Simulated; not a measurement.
# Y2NiF2, PBE: a self-consistent calculation at fixed positions

Program: an electronic-structure code (development build), plane waves with its own PAW datasets. The cell is a known structure type with other elements put in, then strained and with its atoms displaced. It was generated, and needn't be a real material.

## Input

Lengths are in Å, energies in eV and positions fractional. Keys for the starting density, mixing and convergence are left out.

```yaml
crystal:
  lattice:
    - [-0.094339, 3.797443, 0.029982]
    - [3.845072, -0.094339, -0.058497]
    - [1.970364, 1.802863, -5.964234]
  atoms:
    - { symbol: "Y", position: [0.659061, 0.655908, 0.6939] }
    - { symbol: "Y", position: [0.3535, 0.343641, 0.282605] }
    - { symbol: Ni, position: [0.973994, 0.954716, 0.019165] }
    - { symbol: F, position: [0.899624, 0.873391, 0.260226] }
    - { symbol: F, position: [0.179587, 0.175367, 0.693261] }
kpoints:
  mp_grid: { grid: [5, 5, 3], shift: [0.0, 0.5, 0.5] }
magnetization:
  spin_polarized: false
scf:
  occupations: { method: fermi_dirac }
  lower_state_search: "off"
hamiltonian:
  pseudopotentials: { kind: paw }
  xc: pbe
basis:
  ecutwfc: 420
```

## Result

- Free energy: -15152.1419 eV per cell, -3030.4284 eV per atom (its zero depends on the PAW datasets)
- Energy extrapolated to zero smearing: -15152.0757 eV per cell
- Valence electrons: 54
- k-points at the start of the run: 38
- Spin: not polarised

Electrons near each atom are the smooth valence density's integral over a sphere (radii in Å: Y 1.40, Ni 1.38, F 0.96). The spheres may overlap, only waves up to 11 Å⁻¹ are summed, and the values aren't ionic charges.

| Atom | Electrons |
|---|---|
| Y 1 | 8.80 |
| Y 2 | 8.87 |
| Ni 3 | 19.65 |
| F 4 | 7.14 |
| F 5 | 6.71 |

Long-wave Fourier components of the smooth valence density, as its integral over the cell times exp(-iG·r), in electrons:

| h k l | d, Å | Re | Im |
|---|---|---|---|
| 0 0 1 | 5.947 | 9.05 | -2.75 |
| 0 1 1 | 3.688 | 14.1 | 1.80 |
| 1 0 0 | 3.630 | 14.4 | 0.84 |
| 0 1 0 | 3.622 | 13.7 | 3.07 |
| 1 0 1 | 3.599 | 13.9 | -0.33 |
| 0 0 2 | 2.974 | -4.39 | -7.34 |
| 0 1 2 | 2.802 | 13.0 | 0.70 |
| 1 -1 0 | 2.767 | 32.5 | -2.93 |
| 1 0 -1 | 2.762 | 13.0 | 6.21 |
| 1 0 2 | 2.721 | 12.2 | -0.43 |
| 0 1 -1 | 2.717 | 11.7 | 7.28 |
| 1 1 1 | 2.635 | 30.4 | 1.86 |
| 1 -1 -1 | 2.541 | 8.93 | 0.56 |
| 1 -1 1 | 2.478 | 6.82 | -3.14 |

This state isn't known to be the ground state.
